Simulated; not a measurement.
# RbScS2, r2SCAN: a self-consistent calculation at fixed positions

Program: an electronic-structure code (development build), plane waves with its own PAW datasets. The cell is a known structure type with other elements put in, at an estimated volume. It was generated, and needn't be a real material.

## Input

Lengths are in Å, energies in eV and positions fractional. Keys for the starting density, mixing and convergence are left out.

```yaml
crystal:
  lattice:
    - [3.854457, 0.0, 0.0]
    - [-1.927228, 3.338061, 0.0]
    - [0.0, -2.225371, 7.322993]
  atoms:
    - { symbol: Rb, position: [0.0, 0.0, 0.0] }
    - { symbol: Sc, position: [0.5, 0.0, 0.5] }
    - { symbol: S, position: [0.23113, 0.46226, 0.69339] }
    - { symbol: S, position: [0.76887, 0.53774, 0.30661] }
kpoints:
  mp_grid: { grid: [5, 6, 3], shift: [0.0, 0.5, 0.5] }
magnetization:
  spin_polarized: false
scf:
  occupations: { method: cold, width: 0.0172 }
  lower_state_search: "off"
hamiltonian:
  pseudopotentials: { kind: paw }
  xc: r2scan
basis:
  ecutwfc: 500
```

## Result

- Free energy: -7238.1430 eV per cell, -1809.5358 eV per atom (its zero depends on the PAW datasets)
- Energy extrapolated to zero smearing: -7238.1430 eV per cell
- Valence electrons: 32
- k-points at the start of the run: 45
- Spin: not polarised

Electrons near each atom are the smooth valence density's integral over a sphere (radii in Å: Rb 1.40, Sc 1.40, S 1.32). The spheres may overlap, only waves up to 11 Å⁻¹ are summed, and the values aren't ionic charges.

| Atom | Electrons |
|---|---|
| Rb 1 | 7.53 |
| Sc 2 | 9.41 |
| S 3 | 5.43 |
| S 4 | 5.43 |

Long-wave Fourier components of the smooth valence density, as its integral over the cell times exp(-iG·r), in electrons:

| h k l | d, Å | Re | Im |
|---|---|---|---|
| 0 0 1 | 7.323 | -5.78 | 0.00 |
| 0 0 2 | 3.662 | 6.90 | 0.00 |
| 1 0 0 | 3.300 | -1.25 | 0.00 |
| 1 -1 0 | 3.300 | -1.25 | 0.00 |
| 0 1 -1 | 3.300 | -1.25 | 0.00 |
| 1 0 -1 | 3.194 | 5.24 | 0.00 |
| 0 1 0 | 3.194 | 5.24 | 0.00 |
| 1 -1 1 | 3.194 | 5.24 | 0.00 |
| 1 0 1 | 2.853 | 14.3 | 0.00 |
| 1 -1 -1 | 2.853 | 14.3 | 0.00 |
| 0 1 -2 | 2.853 | 14.3 | 0.00 |
| 0 1 1 | 2.658 | 0.26 | 0.00 |
| 1 0 -2 | 2.658 | 0.26 | 0.00 |
| 1 -1 2 | 2.658 | 0.26 | 0.00 |

This state isn't known to be the ground state.
